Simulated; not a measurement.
# Pd2Cd2Hg4Ba2Br2F2, PBE: a self-consistent calculation at fixed positions

Program: an electronic-structure code (development build), plane waves with its own PAW datasets. The cell is a stack of two films. It was generated, and needn't be a real material.

## Input

Lengths are in Å, energies in eV and positions fractional. Keys for the starting density, mixing and convergence are left out.

```yaml
crystal:
  lattice:
    - [4.353756, 0.022716, 0.028491]
    - [-0.039334, -7.623503, -0.05137]
    - [0.066021, 0.068748, 9.777379]
  atoms:
    - { symbol: Pd, position: [0.680192, 0.507804, 0.224544] }
    - { symbol: Pd, position: [0.14316, 0.022059, 0.29127] }
    - { symbol: Cd, position: [0.243429, 0.51415, 0.425066] }
    - { symbol: Cd, position: [0.584134, 0.019888, 0.098018] }
    - { symbol: Hg, position: [0.674728, 0.215591, 0.348179] }
    - { symbol: Hg, position: [0.178261, 0.7396, 0.154745] }
    - { symbol: Hg, position: [0.180472, 0.343322, 0.140902] }
    - { symbol: Hg, position: [0.674814, 0.839221, 0.350214] }
    - { symbol: Ba, position: [0.049714, 0.968439, 0.626193] }
    - { symbol: Ba, position: [0.60399, 0.614344, 0.850494] }
    - { symbol: Br, position: [0.09345, 0.445278, 0.641389] }
    - { symbol: Br, position: [0.569796, 0.131119, 0.854655] }
    - { symbol: F, position: [0.598333, 0.781592, 0.647152] }
    - { symbol: F, position: [0.12549, 0.759257, 0.866075] }
kpoints:
  mp_grid: { grid: [4, 3, 2], shift: [0.5, 0.5, 0.5] }
magnetization:
  spin_polarized: false
scf:
  occupations: { method: fermi_dirac }
  lower_state_search: "off"
hamiltonian:
  pseudopotentials: { kind: paw }
  xc: pbe
basis:
  ecutwfc: 420
```

## Result

- Free energy: -104798.7390 eV per cell, -7485.6242 eV per atom (its zero depends on the PAW datasets)
- Energy extrapolated to zero smearing: -104798.6709 eV per cell
- Valence electrons: 204
- k-points at the start of the run: 12
- Spin: not polarised

Electrons near each atom are the smooth valence density's integral over a sphere (radii in Å: Pd 1.40, Cd 1.40, Hg 1.40, Ba 1.40, Br 1.40, F 0.96). The spheres may overlap, only waves up to 11 Å⁻¹ are summed, and the values aren't ionic charges.

| Atom | Electrons |
|---|---|
| Pd 1 | 17.43 |
| Pd 2 | 17.57 |
| Cd 3 | 18.88 |
| Cd 4 | 18.81 |
| Hg 5 | 18.78 |
| Hg 6 | 18.71 |
| Hg 7 | 18.68 |
| Hg 8 | 18.77 |
| Ba 9 | 7.37 |
| Ba 10 | 7.44 |
| Br 11 | 6.30 |
| Br 12 | 6.15 |
| F 13 | 6.72 |
| F 14 | 6.71 |

Long-wave Fourier components of the smooth valence density, as its integral over the cell times exp(-iG·r), in electrons:

| h k l | d, Å | Re | Im |
|---|---|---|---|
| 0 0 1 | 9.776 | -3.18 | -80.7 |
| 0 1 0 | 7.623 | 4.11 | 12.4 |
| 0 1 -1 | 6.051 | 17.1 | 3.19 |
| 0 1 1 | 5.972 | -4.99 | -2.70 |
| 0 0 2 | 4.888 | -38.7 | 0.21 |
| 1 0 0 | 4.353 | -11.5 | -6.35 |
| 0 1 -2 | 4.141 | -4.24 | -4.26 |
| 0 1 2 | 4.089 | -2.76 | -2.23 |
| 1 0 1 | 3.997 | -4.79 | -1.49 |
| 1 0 -1 | 3.958 | -2.26 | -11.2 |
| 0 2 0 | 3.811 | 13.0 | 5.77 |
| 1 -1 0 | 3.797 | -11.0 | 16.3 |
| 1 1 0 | 3.764 | -3.51 | 19.5 |
| 0 2 -1 | 3.567 | -15.2 | 6.72 |

This state isn't known to be the ground state.
